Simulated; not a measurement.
# O2S6Na6P2, r2SCAN: a self-consistent calculation at fixed positions

Program: an electronic-structure code (development build), plane waves with its own PAW datasets. The cell is disordered. It was generated, and needn't be a real material.

## Input

Lengths are in Å, energies in eV and positions fractional. Keys for the starting density, mixing and convergence are left out.

```yaml
crystal:
  lattice:
    - [5.93853, -2.3986, -0.807957]
    - [5.443768, 5.574664, -0.344732]
    - [0.794327, 0.005389, 7.3353]
  atoms:
    - { symbol: O, position: [0.638661, 0.416261, 0.480917] }
    - { symbol: O, position: [0.775024, 0.146328, 0.30246] }
    - { symbol: S, position: [0.151143, 0.574733, 0.702109] }
    - { symbol: S, position: [0.676037, 0.154432, 0.618956] }
    - { symbol: Na, position: [0.243153, 0.842229, 0.515239] }
    - { symbol: Na, position: [0.166793, 0.129637, 0.194582] }
    - { symbol: Na, position: [0.008808, 0.922589, 0.881371] }
    - { symbol: Na, position: [0.050112, 0.273159, 0.606781] }
    - { symbol: S, position: [0.813554, 0.824125, 0.564246] }
    - { symbol: S, position: [0.578672, 0.089609, 0.028281] }
    - { symbol: S, position: [0.553469, 0.405415, 0.830644] }
    - { symbol: S, position: [0.223286, 0.389858, 0.972089] }
    - { symbol: P, position: [0.00622, 0.779959, 0.225591] }
    - { symbol: P, position: [0.319833, 0.487231, 0.323187] }
    - { symbol: Na, position: [0.576679, 0.762298, 0.856383] }
    - { symbol: Na, position: [0.645587, 0.679161, 0.272135] }
kpoints:
  mp_grid: { grid: [3, 3, 3], shift: [0.5, 0.5, 0.5] }
magnetization:
  spin_polarized: false
scf:
  occupations: { method: fermi_dirac }
  lower_state_search: "off"
hamiltonian:
  pseudopotentials: { kind: paw }
  xc: r2scan
basis:
  ecutwfc: 500
```

## Result

- Free energy: -17014.9822 eV per cell, -1063.4364 eV per atom (its zero depends on the PAW datasets)
- Energy extrapolated to zero smearing: -17014.8733 eV per cell
- Valence electrons: 112
- k-points at the start of the run: 14
- Spin: not polarised

Electrons near each atom are the smooth valence density's integral over a sphere (radii in Å: O 0.95, S 1.32, Na 1.40, P 1.39). The spheres may overlap, only waves up to 11 Å⁻¹ are summed, and the values aren't ionic charges.

| Atom | Electrons |
|---|---|
| O 1 | 5.41 |
| O 2 | 5.31 |
| S 3 | 5.21 |
| S 4 | 5.03 |
| Na 5 | 8.30 |
| Na 6 | 8.24 |
| Na 7 | 8.32 |
| Na 8 | 8.20 |
| S 9 | 5.23 |
| S 10 | 5.06 |
| S 11 | 5.13 |
| S 12 | 5.15 |
| P 13 | 4.15 |
| P 14 | 4.04 |
| Na 15 | 8.24 |
| Na 16 | 8.25 |

Long-wave Fourier components of the smooth valence density, as the integral over the cell of the density times exp(-iG·r), in electrons:

| h k l | d, Å | Re | Im |
|---|---|---|---|
| 0 0 1 | 7.368 | -7.97 | 2.95 |
| 0 1 0 | 7.200 | 5.25 | 2.35 |
| 1 0 0 | 5.961 | 2.01 | 2.76 |
| 1 1 0 | 5.815 | 9.94 | 0.09 |
| 0 1 1 | 5.270 | 3.03 | -2.23 |
| 0 1 -1 | 5.038 | 8.79 | 3.77 |
| 1 0 -1 | 4.730 | -5.51 | -5.22 |
| 1 1 -1 | 4.573 | -3.89 | 4.48 |
| 1 1 1 | 4.557 | -17.0 | 7.68 |
| 1 0 1 | 4.544 | -2.96 | -1.08 |
| 1 -1 0 | 3.914 | 14.8 | 6.56 |
| 1 2 0 | 3.791 | 8.06 | -1.68 |
| 0 0 2 | 3.684 | -3.50 | 3.51 |
| 0 2 0 | 3.600 | -14.3 | 3.85 |

This state isn't known to be the ground state.
